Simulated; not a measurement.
# RbCuF3, r2SCAN: a self-consistent calculation at fixed positions

Program: an electronic-structure code (development build), plane waves with its own PAW datasets. The cell is a known structure type with other elements put in, at an estimated volume. It was generated, and needn't be a real material.

## Input

Lengths are in Å, energies in eV and positions fractional. Keys for the starting density, mixing and convergence are left out.

```yaml
crystal:
  lattice:
    - [4.28203247, 0.0, 0.0]
    - [0.0, 4.28203247, 0.0]
    - [0.0, 0.0, 4.28203247]
  atoms:
    - { symbol: Rb, position: [0.0, 0.0, 0.0] }
    - { symbol: Cu, position: [0.5, 0.5, 0.5] }
    - { symbol: F, position: [0.0, 0.5, 0.5] }
    - { symbol: F, position: [0.5, 0.0, 0.5] }
    - { symbol: F, position: [0.5, 0.5, 0.0] }
kpoints:
  mp_grid: { grid: [4, 4, 4], shift: [0.5, 0.5, 0.5] }
magnetization:
  spin_polarized: false
scf:
  occupations: { method: fermi_dirac }
  lower_state_search: "off"
hamiltonian:
  pseudopotentials: { kind: paw }
  xc: r2scan
basis:
  ecutwfc: 500
```

## Result

- Free energy: -12341.0219 eV per cell, -2468.2044 eV per atom (its zero depends on the PAW datasets)
- Energy extrapolated to zero smearing: -12340.9867 eV per cell
- Valence electrons: 49
- k-points at the start of the run: 4
- Spin: not polarised

Electrons near each atom are the smooth valence density's integral over a sphere (radii in Å: Rb 1.40, Cu 1.40, F 0.96). The spheres may overlap, only waves up to 11 Å⁻¹ are summed, and the values aren't ionic charges.

| Atom | Electrons |
|---|---|
| Rb 1 | 7.54 |
| Cu 2 | 18.15 |
| F 3 | 6.69 |
| F 4 | 6.69 |
| F 5 | 6.69 |

Long-wave Fourier components of the smooth valence density, as its integral over the cell times exp(-iG·r), in electrons:

| h k l | d, Å | Re | Im |
|---|---|---|---|
| 0 0 1 | 4.282 | -16.6 | 0.00 |
| 0 1 0 | 4.282 | -16.6 | 0.00 |
| 1 0 0 | 4.282 | -16.6 | 0.00 |
| 0 1 1 | 3.028 | 13.1 | 0.00 |
| 0 1 -1 | 3.028 | 13.1 | 0.00 |
| 1 0 1 | 3.028 | 13.1 | 0.00 |
| 1 0 -1 | 3.028 | 13.1 | 0.00 |
| 1 1 0 | 3.028 | 13.1 | 0.00 |
| 1 -1 0 | 3.028 | 13.1 | 0.00 |
| 1 1 1 | 2.472 | 4.54 | 0.00 |
| 1 1 -1 | 2.472 | 4.54 | 0.00 |
| 1 -1 1 | 2.472 | 4.54 | 0.00 |
| 1 -1 -1 | 2.472 | 4.54 | 0.00 |
| 0 0 2 | 2.141 | 27.1 | 0.00 |

This state isn't known to be the ground state.
